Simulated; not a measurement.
# Ni4Ga8Nd4, a composed functional: a self-consistent calculation at fixed positions

Program: an electronic-structure code (development build), plane waves with its own PAW datasets. The cell is a slab in vacuum. It was generated, and needn't be a real material.

## Input

Lengths are in Å, energies in eV and positions fractional. Keys for the starting density, mixing and convergence are left out.

```yaml
crystal:
  lattice:
    - [10.892124, 0.0, 0.0]
    - [-0.01652, -4.178836, 0.0]
    - [0.0, 0.0, 23.38268516]
  atoms:
    - { symbol: Ni, position: [0.152786, 0.508502, 0.36351685] }
    - { symbol: Ni, position: [0.931943, 0.489794, 0.51331109] }
    - { symbol: Ni, position: [0.704673, 0.49118, 0.43601818] }
    - { symbol: Ni, position: [0.487416, 0.482969, 0.58595446] }
    - { symbol: Ga, position: [0.927552, 0.491152, 0.4009345] }
    - { symbol: Ga, position: [0.705107, 0.483225, 0.54866806] }
    - { symbol: Nd, position: [0.523669, 0.979254, 0.48796527] }
    - { symbol: Nd, position: [0.304892, 0.984693, 0.63648315] }
    - { symbol: Nd, position: [0.109963, 0.999978, 0.46147116] }
    - { symbol: Nd, position: [0.887296, 0.9864, 0.61116079] }
    - { symbol: Ga, position: [0.322522, 0.499837, 0.42062136] }
    - { symbol: Ga, position: [0.104366, 0.477038, 0.568431] }
    - { symbol: Ga, position: [0.531662, 0.506049, 0.37947798] }
    - { symbol: Ga, position: [0.314971, 0.490169, 0.52972748] }
    - { symbol: Ga, position: [0.81931, 0.999105, 0.47403629] }
    - { symbol: Ga, position: [0.598431, 0.969257, 0.62390915] }
kpoints:
  mp_grid: { grid: [2, 4, 1], shift: [0.0, 0.5, 0.0] }
magnetization:
  spin_polarized: false
scf:
  occupations: { method: methfessel_paxton, width: 0.167 }
  lower_state_search: "off"
hamiltonian:
  pseudopotentials: { kind: paw }
  xc: { exchange: { pbe: 0.11, rpbe: 0.89 }, correlation: pbe }
efield:
  axis: 3
  dipole_correction: true
basis:
  ecutwfc: 420
```

## Result

- Free energy: -83033.8493 eV per cell, -5189.6156 eV per atom (its zero depends on the PAW datasets)
- Energy extrapolated to zero smearing: -83033.8203 eV per cell
- Valence electrons: 232
- k-points at the start of the run: 4
- Spin: not polarised

Electrons near each atom are the smooth valence density's integral over a sphere (radii in Å: Ni 1.38, Ga 1.40, Nd 1.40). The spheres may overlap, only waves up to 11 Å⁻¹ are summed, and the values aren't ionic charges.

| Atom | Electrons |
|---|---|
| Ni 1 | 17.32 |
| Ni 2 | 17.73 |
| Ni 3 | 17.60 |
| Ni 4 | 17.66 |
| Ga 5 | 11.91 |
| Ga 6 | 12.08 |
| Nd 7 | 11.51 |
| Nd 8 | 11.47 |
| Nd 9 | 11.50 |
| Nd 10 | 11.50 |
| Ga 11 | 12.16 |
| Ga 12 | 12.14 |
| Ga 13 | 11.91 |
| Ga 14 | 12.24 |
| Ga 15 | 12.07 |
| Ga 16 | 11.91 |

Long-wave Fourier components of the smooth valence density, as its integral over the cell times exp(-iG·r), in electrons:

| h k l | d, Å | Re | Im |
|---|---|---|---|
| 0 0 1 | 23.383 | -198 | 1.11 |
| 0 0 2 | 11.691 | 115 | -1.14 |
| 1 0 0 | 10.892 | -3.85 | 6.57 |
| 1 0 1 | 9.873 | -2.93 | -23.7 |
| 1 0 -1 | 9.873 | 5.62 | 2.63 |
| 1 0 2 | 7.969 | 9.02 | 36.8 |
| 1 0 -2 | 7.969 | 0.87 | 0.15 |
| 0 0 3 | 7.794 | -25.2 | 0.55 |
| 1 0 3 | 6.338 | -9.93 | -35.3 |
| 1 0 -3 | 6.338 | -14.2 | -9.19 |
| 0 0 4 | 5.846 | -31.5 | -0.57 |
| 2 0 0 | 5.446 | 5.59 | -3.12 |
| 2 0 1 | 5.304 | -15.7 | 4.75 |
| 2 0 -1 | 5.304 | 6.69 | -6.18 |

This state isn't known to be the ground state.
